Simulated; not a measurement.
# S8Ga2In2Cd2, a composed functional: a self-consistent calculation at fixed positions

Program: an electronic-structure code (development build), plane waves with its own PAW datasets. The cell is a slab in vacuum. It was generated, and needn't be a real material.

## Input

Lengths are in Å, energies in eV and positions fractional. Keys for the starting density, mixing and convergence are left out.

```yaml
crystal:
  lattice:
    - [3.900885, 0.0, 0.0]
    - [-0.02574, -12.673265, 0.0]
    - [0.0, 0.0, 22.35133111]
  atoms:
    - { symbol: S, position: [0.581137, 0.341401, 0.47270629] }
    - { symbol: S, position: [0.075314, 0.344302, 0.61970945] }
    - { symbol: S, position: [0.053379, 0.103452, 0.42451108] }
    - { symbol: S, position: [0.569394, 0.106965, 0.58042207] }
    - { symbol: Ga, position: [0.099008, 0.279963, 0.41973893] }
    - { symbol: Ga, position: [0.620642, 0.285568, 0.57518202] }
    - { symbol: In, position: [0.047111, 0.799386, 0.43276736] }
    - { symbol: In, position: [0.58559, 0.805769, 0.57594006] }
    - { symbol: Cd, position: [0.603122, 0.538178, 0.47997226] }
    - { symbol: Cd, position: [0.088879, 0.539763, 0.6191535] }
    - { symbol: S, position: [0.597081, 0.919269, 0.38029055] }
    - { symbol: S, position: [0.05582, 0.907399, 0.53612859] }
    - { symbol: S, position: [0.110268, 0.602863, 0.42116361] }
    - { symbol: S, position: [0.588979, 0.598579, 0.58199266] }
kpoints:
  mp_grid: { grid: [5, 2, 1], shift: [0.5, 0.5, 0.0] }
magnetization:
  spin_polarized: false
scf:
  occupations: { method: fermi_dirac, width: 0.0166 }
  lower_state_search: "off"
hamiltonian:
  pseudopotentials: { kind: paw }
  xc: { exchange: r2scan, correlation: pbesol }
efield:
  axis: 3
  dipole_correction: true
basis:
  ecutwfc: 500
```

## Result

- Free energy: -42655.8410 eV per cell, -3046.8458 eV per atom (its zero depends on the PAW datasets)
- Energy extrapolated to zero smearing: -42655.8354 eV per cell
- Valence electrons: 140
- k-points at the start of the run: 5
- Spin: not polarised

Electrons near each atom are the smooth valence density's integral over a sphere (radii in Å: S 1.32, Ga 1.40, In 1.40, Cd 1.40). The spheres may overlap, only waves up to 11 Å⁻¹ are summed, and the values aren't ionic charges.

| Atom | Electrons |
|---|---|
| S 1 | 5.44 |
| S 2 | 5.45 |
| S 3 | 5.05 |
| S 4 | 5.11 |
| Ga 5 | 11.92 |
| Ga 6 | 12.19 |
| In 7 | 11.28 |
| In 8 | 11.39 |
| Cd 9 | 18.87 |
| Cd 10 | 19.02 |
| S 11 | 5.03 |
| S 12 | 5.24 |
| S 13 | 5.35 |
| S 14 | 5.72 |

Long-wave Fourier components of the smooth valence density, as its integral over the cell times exp(-iG·r), in electrons:

| h k l | d, Å | Re | Im |
|---|---|---|---|
| 0 0 1 | 22.351 | -121 | 11.8 |
| 0 1 0 | 12.673 | -31.1 | 4.24 |
| 0 0 2 | 11.176 | 72.9 | -15.7 |
| 0 1 1 | 11.024 | 26.9 | -17.9 |
| 0 1 -1 | 11.024 | 26.1 | 10.1 |
| 0 1 2 | 8.382 | -15.6 | 21.2 |
| 0 1 -2 | 8.382 | -15.5 | -14.8 |
| 0 0 3 | 7.450 | -16.8 | 8.78 |
| 0 1 3 | 6.423 | 3.45 | -11.4 |
| 0 1 -3 | 6.423 | 5.02 | 6.06 |
| 0 2 0 | 6.337 | -0.87 | 4.43 |
| 0 2 1 | 6.096 | 5.37 | 2.54 |
| 0 2 -1 | 6.096 | -1.71 | -10.7 |
| 0 0 4 | 5.588 | -25.9 | 5.46 |

This state isn't known to be the ground state.
